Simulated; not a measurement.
# F8S8Hg12Zn, r2SCAN: a self-consistent calculation at fixed positions

Program: an electronic-structure code (development build), plane waves with its own PAW datasets. The cell is a crystal's, with a point defect. It was generated, and needn't be a real material.

## Input

Lengths are in Å, energies in eV and positions fractional. Keys for the starting density, mixing and convergence are left out.

```yaml
crystal:
  lattice:
    - [-0.114421, 8.067743, 8.227791]
    - [4.056312, -4.115843, 4.138657]
    - [3.947887, 4.004421, -4.141655]
  atoms:
    - { symbol: F, position: [0.037664, 0.039968, 0.037143] }
    - { symbol: F, position: [0.546898, 0.52122, 0.537309] }
    - { symbol: F, position: [0.251399, 0.737227, 0.155536] }
    - { symbol: F, position: [0.747559, 0.253172, 0.659674] }
    - { symbol: F, position: [0.213109, 0.288932, 0.7836] }
    - { symbol: F, position: [0.702939, 0.787682, 0.293805] }
    - { symbol: F, position: [0.99497, 0.42243, 0.489701] }
    - { symbol: F, position: [0.502832, 0.909794, 0.993035] }
    - { symbol: S, position: [0.287853, 0.291224, 0.289423] }
    - { symbol: S, position: [0.792051, 0.787081, 0.78394] }
    - { symbol: S, position: [0.24997, 0.748061, 0.675324] }
    - { symbol: S, position: [0.753101, 0.247887, 0.181614] }
    - { symbol: S, position: [0.463306, 0.040177, 0.528762] }
    - { symbol: S, position: [0.957769, 0.535351, 0.044907] }
    - { symbol: S, position: [0.003313, 0.934513, 0.498353] }
    - { symbol: S, position: [0.50071, 0.436006, 0.013254] }
    - { symbol: Hg, position: [0.124263, 0.455815, 0.208301] }
    - { symbol: Hg, position: [0.630861, 0.953994, 0.698937] }
    - { symbol: Hg, position: [0.380449, 0.550266, 0.800719] }
    - { symbol: Hg, position: [0.875558, 0.056199, 0.303971] }
    - { symbol: Hg, position: [0.168793, 0.081595, 0.407569] }
    - { symbol: Hg, position: [0.663898, 0.589893, 0.906496] }
    - { symbol: Hg, position: [0.080968, 0.665806, 0.832497] }
    - { symbol: Hg, position: [0.584386, 0.178228, 0.346561] }
    - { symbol: Hg, position: [0.298403, 0.034629, 0.950554] }
    - { symbol: Hg, position: [0.798092, 0.542506, 0.466395] }
    - { symbol: Hg, position: [0.462991, 0.725378, 0.298355] }
    - { symbol: Hg, position: [0.96264, 0.219314, 0.782366] }
    - { symbol: Zn, position: [0.814138, 0.896825, 0.529537] }
kpoints:
  mp_grid: { grid: [2, 3, 3], shift: [0.0, 0.5, 0.5] }
magnetization:
  spin_polarized: false
scf:
  occupations: { method: cold, width: 0.0743 }
  lower_state_search: "off"
hamiltonian:
  pseudopotentials: { kind: paw }
  xc: r2scan
basis:
  ecutwfc: 500
```

## Result

- Free energy: -182980.7405 eV per cell, -6309.6807 eV per atom (its zero depends on the PAW datasets)
- Energy extrapolated to zero smearing: -182980.7404 eV per cell
- Valence electrons: 356
- k-points at the start of the run: 10
- Spin: not polarised

Electrons near each atom are the smooth valence density's integral over a sphere (radii in Å: F 0.96, S 1.32, Hg 1.40, Zn 1.40). The spheres may overlap, only waves up to 11 Å⁻¹ are summed, and the values aren't ionic charges.

| Atom | Electrons |
|---|---|
| F 1 | 6.66 |
| F 2 | 6.67 |
| F 3 | 6.66 |
| F 4 | 6.67 |
| F 5 | 6.66 |
| F 6 | 6.71 |
| F 7 | 6.67 |
| F 8 | 6.66 |
| S 9 | 5.42 |
| S 10 | 5.65 |
| S 11 | 5.45 |
| S 12 | 5.49 |
| S 13 | 5.53 |
| S 14 | 5.42 |
| S 15 | 5.65 |
| S 16 | 5.46 |
| Hg 17 | 18.60 |
| Hg 18 | 18.69 |
| Hg 19 | 18.59 |
| Hg 20 | 18.79 |
| Hg 21 | 18.61 |
| Hg 22 | 18.60 |
| Hg 23 | 18.51 |
| Hg 24 | 18.60 |
| Hg 25 | 18.61 |
| Hg 26 | 18.79 |
| Hg 27 | 18.71 |
| Hg 28 | 18.66 |
| Zn 29 | 12.18 |

Long-wave Fourier components of the smooth valence density, as its integral over the cell times exp(-iG·r), in electrons:

| h k l | d, Å | Re | Im |
|---|---|---|---|
| 1 0 0 | 11.519 | 4.04 | 12.3 |
| 0 1 0 | 6.646 | 7.15 | 6.84 |
| 0 0 1 | 6.527 | -16.2 | 3.96 |
| 0 1 -1 | 5.797 | -5.73 | 27.7 |
| 1 -1 0 | 5.770 | 5.91 | 35.7 |
| 2 0 0 | 5.760 | -4.42 | -21.2 |
| 1 0 -1 | 5.748 | -1.66 | -43.6 |
| 1 1 0 | 5.743 | -3.97 | -23.9 |
| 1 0 1 | 5.612 | -8.56 | -43.6 |
| 1 1 -1 | 5.220 | 4.24 | -9.43 |
| 1 -1 1 | 5.137 | -6.77 | 0.29 |
| 2 0 -1 | 4.379 | 9.55 | -3.03 |
| 2 -1 0 | 4.364 | -4.47 | 10.7 |
| 2 1 0 | 4.341 | -11.5 | 2.21 |

This state isn't known to be the ground state.
